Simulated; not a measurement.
# Se4Re2, PBE with spin-orbit coupling: a self-consistent calculation at fixed positions

Program: an electronic-structure code (development build), plane waves with its own PAW datasets. The cell is a known structure type with other elements put in, at an estimated volume. It was generated, and needn't be a real material.

## Input

Lengths are in Å, energies in eV and positions fractional. Keys for the starting density, mixing and convergence are left out.

```yaml
crystal:
  lattice:
    - [3.925393, 0.0, 0.0]
    - [0.0, 3.925393, 0.0]
    - [0.0, 0.0, 8.020414]
  atoms:
    - { symbol: Se, position: [0.0, 0.0, 0.0] }
    - { symbol: Se, position: [0.5, 0.5, 0.0] }
    - { symbol: Se, position: [0.5, 0.0, 0.63] }
    - { symbol: Se, position: [0.0, 0.5, 0.37] }
    - { symbol: Re, position: [0.5, 0.0, 0.27], spin: 2, spin_axis: [0.0, 0.0, 1.0] }
    - { symbol: Re, position: [0.0, 0.5, 0.73], spin: -2, spin_axis: [0.0, 0.0, 1.0] }
kpoints:
  mp_grid: { grid: [5, 5, 3], shift: [0.5, 0.5, 0.0] }
magnetization:
  noncollinear: true
  spin_orbit: true
scf:
  occupations: { method: gaussian, width: 0.0291 }
hamiltonian:
  pseudopotentials: { kind: paw_fr }
  xc: pbe
basis:
  ecutwfc: 420
```

## Result

- Free energy: -43661.2439 eV per cell, -7276.8740 eV per atom (its zero depends on the PAW datasets)
- Energy extrapolated to zero smearing: -43661.2429 eV per cell
- Valence electrons: 94
- k-points at the start of the run: 13
- Spin: spinor wavefunctions
- Total spin moment of the cell: about (0.0, 0.0, 0.0) μB

Electrons near each atom are the smooth valence density's integral over a sphere (radii in Å: Se 1.40, Re 1.40). The spheres may overlap, only waves up to 11 Å⁻¹ are summed, and the values aren't ionic charges. The spin moments are the program's own, under a smooth weight round each atom that overlaps its neighbours', so an atom can show some of a neighbour's spin and they needn't add up to the total.

| Atom | Electrons | Spin moment (x, y, z), μB |
|---|---|---|
| Se 1 | 14.93 | 0.00, 0.00, 0.00 |
| Se 2 | 14.93 | 0.00, 0.00, 0.00 |
| Se 3 | 14.87 | 0.00, 0.00, -0.01 |
| Se 4 | 14.87 | 0.00, 0.00, 0.01 |
| Re 5 | 13.14 | 0.00, 0.00, 1.07 |
| Re 6 | 13.14 | 0.00, 0.00, -1.07 |

Long-wave Fourier components of the smooth valence density, as its integral over the cell times exp(-iG·r), in electrons:

| h k l | d, Å | Re | Im |
|---|---|---|---|
| 0 0 1 | 8.020 | 5.97 | 0.00 |
| 0 0 2 | 4.010 | 3.31 | 0.00 |
| 0 1 1 | 3.526 | 0.00 | -1.53 |
| 0 1 -1 | 3.526 | 0.00 | 1.53 |
| 1 0 1 | 3.526 | 0.00 | 1.53 |
| 1 0 -1 | 3.526 | 0.00 | -1.53 |
| 0 1 2 | 2.805 | 0.00 | -16.9 |
| 0 1 -2 | 2.805 | 0.00 | 16.9 |
| 1 0 2 | 2.805 | 0.00 | 16.9 |
| 1 0 -2 | 2.805 | 0.00 | -16.9 |
| 1 1 0 | 2.776 | -14.9 | 0.00 |
| 1 -1 0 | 2.776 | -14.9 | 0.00 |
| 0 0 3 | 2.674 | 40.6 | 0.00 |
| 1 1 1 | 2.623 | 35.0 | 0.00 |

This state isn't known to be the ground state.
